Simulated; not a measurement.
# Al2F6SrBeH3, a composed functional: a self-consistent calculation at fixed positions

Program: an electronic-structure code (development build), plane waves with its own PAW datasets. The cell is a stack of two films. It was generated, and needn't be a real material.

## Input

Lengths are in Å, energies in eV and positions fractional. Keys for the starting density, mixing and convergence are left out.

```yaml
crystal:
  lattice:
    - [5.034315, -0.086904, -0.026767]
    - [-2.440832, -4.395116, -0.082982]
    - [-0.036594, 0.150004, 6.825572]
  atoms:
    - { symbol: Al, position: [0.171299, 0.178788, 0.524495] }
    - { symbol: F, position: [0.150241, 0.664669, 0.133961] }
    - { symbol: F, position: [0.687285, 0.730821, 0.065562] }
    - { symbol: F, position: [0.45483, 0.531738, 0.382468] }
    - { symbol: F, position: [0.934001, 0.060711, 0.345249] }
    - { symbol: F, position: [0.433927, 0.020144, 0.472352] }
    - { symbol: F, position: [0.617747, 0.235481, 0.092486] }
    - { symbol: Al, position: [0.523582, 0.872947, 0.223785] }
    - { symbol: Sr, position: [0.689756, 0.496163, 0.839699] }
    - { symbol: Be, position: [0.367306, 0.829568, 0.743842] }
    - { symbol: H, position: [0.185148, 0.481365, 0.864394] }
    - { symbol: H, position: [0.663173, 0.9496, 0.837866] }
    - { symbol: H, position: [0.157895, 0.993853, 0.865373] }
kpoints:
  mp_grid: { grid: [4, 4, 3], shift: [0.0, 0.5, 0.0] }
magnetization:
  spin_polarized: false
scf:
  occupations: { method: fermi_dirac, width: 0.0715 }
  lower_state_search: "off"
hamiltonian:
  pseudopotentials: { kind: paw }
  xc: { exchange: b88, correlation: vwn5 }
basis:
  ecutwfc: 420
```

## Result

- Free energy: -9774.8825 eV per cell, -751.9140 eV per atom (its zero depends on the PAW datasets)
- Energy extrapolated to zero smearing: -9774.8637 eV per cell
- Valence electrons: 63
- k-points at the start of the run: 24
- Spin: not polarised

Electrons near each atom are the smooth valence density's integral over a sphere (radii in Å: Al 1.40, F 0.96, Sr 1.40, Be 1.31, H 0.66). The spheres may overlap, only waves up to 11 Å⁻¹ are summed, and the values aren't ionic charges.

| Atom | Electrons |
|---|---|
| Al 1 | 3.61 |
| F 2 | 6.78 |
| F 3 | 6.94 |
| F 4 | 6.77 |
| F 5 | 6.87 |
| F 6 | 6.79 |
| F 7 | 6.80 |
| Al 8 | 3.98 |
| Sr 9 | 8.52 |
| Be 10 | 1.85 |
| H 11 | 0.62 |
| H 12 | 0.73 |
| H 13 | 0.61 |

Long-wave Fourier components of the smooth valence density, as its integral over the cell times exp(-iG·r), in electrons:

| h k l | d, Å | Re | Im |
|---|---|---|---|
| 0 0 1 | 6.821 | 5.63 | -13.5 |
| 1 0 0 | 4.442 | -12.8 | 6.87 |
| 0 1 0 | 4.433 | -1.59 | 4.22 |
| 1 -1 0 | 4.314 | 1.52 | -2.86 |
| 0 1 -1 | 3.793 | -11.7 | 9.67 |
| 1 0 -1 | 3.775 | 3.63 | 11.0 |
| 1 0 1 | 3.672 | -0.30 | 10.1 |
| 1 -1 1 | 3.667 | 3.38 | -6.14 |
| 0 1 1 | 3.646 | -7.92 | 2.45 |
| 1 -1 -1 | 3.625 | -10.4 | -6.03 |
| 0 0 2 | 3.410 | 5.55 | 4.36 |
| 0 1 -2 | 2.762 | -0.28 | -0.20 |
| 1 0 -2 | 2.745 | -8.48 | 1.91 |
| 1 -1 2 | 2.692 | -7.09 | 9.64 |

This state isn't known to be the ground state.
